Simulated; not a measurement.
# S4GeBrRb2, r2SCAN: a self-consistent calculation at fixed positions

Program: an electronic-structure code (development build), plane waves with its own PAW datasets. The cell is a known structure type with other elements put in, at an estimated volume. It was generated, and needn't be a real material.

## Input

Lengths are in Å, energies in eV and positions fractional. Keys for the starting density, mixing and convergence are left out.

```yaml
crystal:
  lattice:
    - [0.0, 6.281929, 0.0]
    - [6.281929, 0.0, 0.0]
    - [3.140964, 3.140964, -6.034477]
  atoms:
    - { symbol: S, position: [0.4, 0.4, 0.7358] }
    - { symbol: S, position: [0.6, 0.1358, 0.2642] }
    - { symbol: S, position: [0.8642, 0.8642, 0.7358] }
    - { symbol: S, position: [0.1358, 0.6, 0.2642] }
    - { symbol: Ge, position: [0.5, 0.5, 0.0] }
    - { symbol: Br, position: [0.0, 0.0, 0.0] }
    - { symbol: Rb, position: [0.75, 0.25, 0.5] }
    - { symbol: Rb, position: [0.25, 0.75, 0.5] }
kpoints:
  mp_grid: { grid: [3, 3, 3], shift: [0.0, 0.0, 0.0] }
magnetization:
  spin_polarized: false
scf:
  occupations: { method: tetrahedron }
  lower_state_search: "off"
hamiltonian:
  pseudopotentials: { kind: paw }
  xc: r2scan
basis:
  ecutwfc: 500
```

## Result

- Free energy: -17270.9662 eV per cell, -2158.8708 eV per atom (its zero depends on the PAW datasets)
- Valence electrons: 63
- k-points at the start of the run: 6
- Spin: not polarised

Electrons near each atom are the smooth valence density's integral over a sphere (radii in Å: S 1.32, Ge 1.40, Br 1.40, Rb 1.40). The spheres may overlap, only waves up to 11 Å⁻¹ are summed, and the values aren't ionic charges.

| Atom | Electrons |
|---|---|
| S 1 | 5.17 |
| S 2 | 5.17 |
| S 3 | 5.17 |
| S 4 | 5.17 |
| Ge 5 | 12.40 |
| Br 6 | 5.82 |
| Rb 7 | 7.74 |
| Rb 8 | 7.74 |

Long-wave Fourier components of the smooth valence density, as its integral over the cell times exp(-iG·r), in electrons:

| h k l | d, Å | Re | Im |
|---|---|---|---|
| 0 0 1 | 6.035 | 1.91 | 0.00 |
| 0 1 1 | 5.572 | -8.22 | 0.00 |
| 1 0 1 | 5.572 | -8.22 | 0.00 |
| 0 1 0 | 5.572 | -8.22 | 0.00 |
| 1 0 0 | 5.572 | -8.22 | 0.00 |
| 1 1 1 | 4.442 | 3.74 | 0.00 |
| 1 -1 0 | 4.442 | 3.74 | 0.00 |
| 1 1 2 | 3.577 | 24.2 | -13.4 |
| 1 1 0 | 3.577 | 24.2 | 13.4 |
| 1 -1 1 | 3.577 | 24.2 | 13.4 |
| 1 -1 -1 | 3.577 | 24.2 | -13.4 |
| 0 1 2 | 3.388 | -5.53 | 0.00 |
| 0 1 -1 | 3.388 | -5.53 | 0.00 |
| 1 0 2 | 3.388 | -5.53 | 0.00 |

This state isn't known to be the ground state.
